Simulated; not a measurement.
# S, a composed functional: a self-consistent calculation at fixed positions

Program: an electronic-structure code (development build), plane waves with its own PAW datasets. The system is an isolated atom, molecule or cluster in a periodic box.

## Input

Lengths are in Å, energies in eV and positions fractional. Keys for the starting density, mixing and convergence are left out.

```yaml
crystal:
  lattice:
    - [10.33746, 0.0, 0.0]
    - [0.0, 9.667728, 0.0]
    - [0.0, 0.0, 9.020647]
  atoms:
    - { symbol: S, position: [0.995531, 0.748884, 0.654966] }
kpoints:
  mp_grid: { grid: [1, 1, 1], shift: [0.0, 0.0, 0.0] }
magnetization:
  spin_polarized: false
scf:
  occupations: { method: cold, width: 0.0509 }
  lower_state_search: "off"
hamiltonian:
  pseudopotentials: { kind: paw }
  xc: { exchange: r2scan, correlation: pbe }
basis:
  ecutwfc: 500
```

## Result

- Free energy: -901.1714 eV per cell, -901.1714 eV per atom (its zero depends on the PAW datasets)
- Energy extrapolated to zero smearing: -901.1589 eV per cell
- Valence electrons: 6
- k-points at the start of the run: 1
- Spin: not polarised

Electrons near each atom are the smooth valence density's integral over a sphere (radii in Å: S 1.32). The spheres may overlap, only waves up to 11 Å⁻¹ are summed, and the values aren't ionic charges.

| Atom | Electrons |
|---|---|
| S 1 | 4.71 |

Long-wave Fourier components of the smooth valence density, as its integral over the cell times exp(-iG·r), in electrons:

| h k l | d, Å | Re | Im |
|---|---|---|---|
| 1 0 0 | 10.338 | 5.56 | 0.16 |
| 0 1 0 | 9.668 | -0.04 | 5.49 |
| 0 0 1 | 9.021 | -3.05 | 4.49 |
| 1 1 0 | 7.061 | -0.18 | 5.09 |
| 1 -1 0 | 7.061 | 0.11 | -5.09 |
| 1 0 1 | 6.797 | -2.94 | 4.08 |
| 1 0 -1 | 6.797 | -2.71 | -4.23 |
| 0 1 1 | 6.596 | -4.09 | -2.83 |
| 0 1 -1 | 6.596 | 4.13 | -2.77 |
| 1 1 1 | 5.560 | -3.72 | -2.72 |
| 1 1 -1 | 5.560 | 3.90 | -2.46 |
| 1 -1 1 | 5.560 | 3.76 | 2.67 |
| 1 -1 -1 | 5.560 | -3.87 | 2.51 |
| 2 0 0 | 5.169 | 4.42 | 0.25 |

This state isn't known to be the ground state.
